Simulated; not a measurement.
# Mn2F6K2, r2SCAN +U: a self-consistent calculation at fixed positions

Program: an electronic-structure code (development build), plane waves with its own PAW datasets. The cell is a known structure type with other elements put in, at an estimated volume. It was generated, and needn't be a real material.

## Input

Lengths are in Å, energies in eV and positions fractional. Keys for the starting density, mixing and convergence are left out.

```yaml
crystal:
  lattice:
    - [4.36020284, 0.0, 0.0]
    - [0.0, 4.36020284, 0.0]
    - [0.0, 0.0, 8.72040568]
  atoms:
    - { symbol: Mn, position: [0.0, 0.0, 0.0], spin: 5.0 }
    - { symbol: Mn, position: [0.0, 0.0, 0.5], spin: -5.0 }
    - { symbol: F, position: [0.5, 0.0, 0.0] }
    - { symbol: F, position: [0.5, 0.0, 0.5] }
    - { symbol: F, position: [0.0, 0.5, 0.0] }
    - { symbol: F, position: [0.0, 0.5, 0.5] }
    - { symbol: F, position: [0.0, 0.0, 0.25] }
    - { symbol: F, position: [0.0, 0.0, 0.75] }
    - { symbol: K, position: [0.5, 0.5, 0.25] }
    - { symbol: K, position: [0.5, 0.5, 0.75] }
kpoints:
  mp_grid: { grid: [4, 4, 2], shift: [0.0, 0.0, 0.0] }
magnetization:
  spin_polarized: true
scf:
  occupations: { method: fermi_dirac }
hamiltonian:
  pseudopotentials: { kind: paw }
  xc: r2scan
  hubbard:
    projectors: all-electron-ortho-atomic
    sites: [{ species: Mn, l: d, u_eff: 5.98 }]
basis:
  ecutwfc: 500
```

## Result

- Free energy: -15762.4687 eV per cell, -1576.2469 eV per atom (its zero depends on the PAW datasets)
- Energy extrapolated to zero smearing: -15762.4687 eV per cell
- Valence electrons: 90
- k-points at the start of the run: 12
- Spin: collinear
- Total spin moment of the cell: about 0.0 μB

Electrons near each atom are the smooth valence density's integral over a sphere (radii in Å: Mn 1.40, F 0.96, K 1.40). The spheres may overlap, only waves up to 11 Å⁻¹ are summed, and the values aren't ionic charges. The spin moments are the program's own, from other spheres that don't overlap.

| Atom | Electrons | Spin moment, μB |
|---|---|---|
| Mn 1 | 13.82 | 4.37 |
| Mn 2 | 13.82 | -4.37 |
| F 3 | 6.73 | 0.03 |
| F 4 | 6.73 | -0.03 |
| F 5 | 6.73 | 0.03 |
| F 6 | 6.73 | -0.03 |
| F 7 | 6.73 | 0.00 |
| F 8 | 6.73 | 0.00 |
| K 9 | 7.79 | 0.00 |
| K 10 | 7.79 | 0.00 |

Long-wave Fourier components of the smooth valence density, as its integral over the cell times exp(-iG·r), in electrons:

| h k l | d, Å | Re | Im |
|---|---|---|---|
| 0 0 2 | 4.360 | 23.9 | 0.00 |
| 0 1 0 | 4.360 | 23.9 | 0.00 |
| 1 0 0 | 4.360 | 23.9 | 0.00 |
| 0 1 2 | 3.083 | 19.9 | 0.00 |
| 0 1 -2 | 3.083 | 19.9 | 0.00 |
| 1 0 2 | 3.083 | 19.9 | 0.00 |
| 1 0 -2 | 3.083 | 19.9 | 0.00 |
| 1 1 0 | 3.083 | 19.9 | 0.00 |
| 1 -1 0 | 3.083 | 19.9 | 0.00 |
| 1 1 2 | 2.517 | -19.7 | 0.00 |
| 1 1 -2 | 2.517 | -19.7 | 0.00 |
| 1 -1 2 | 2.517 | -19.7 | 0.00 |
| 1 -1 -2 | 2.517 | -19.7 | 0.00 |
| 0 0 4 | 2.180 | 49.7 | 0.00 |

This state isn't known to be the ground state.
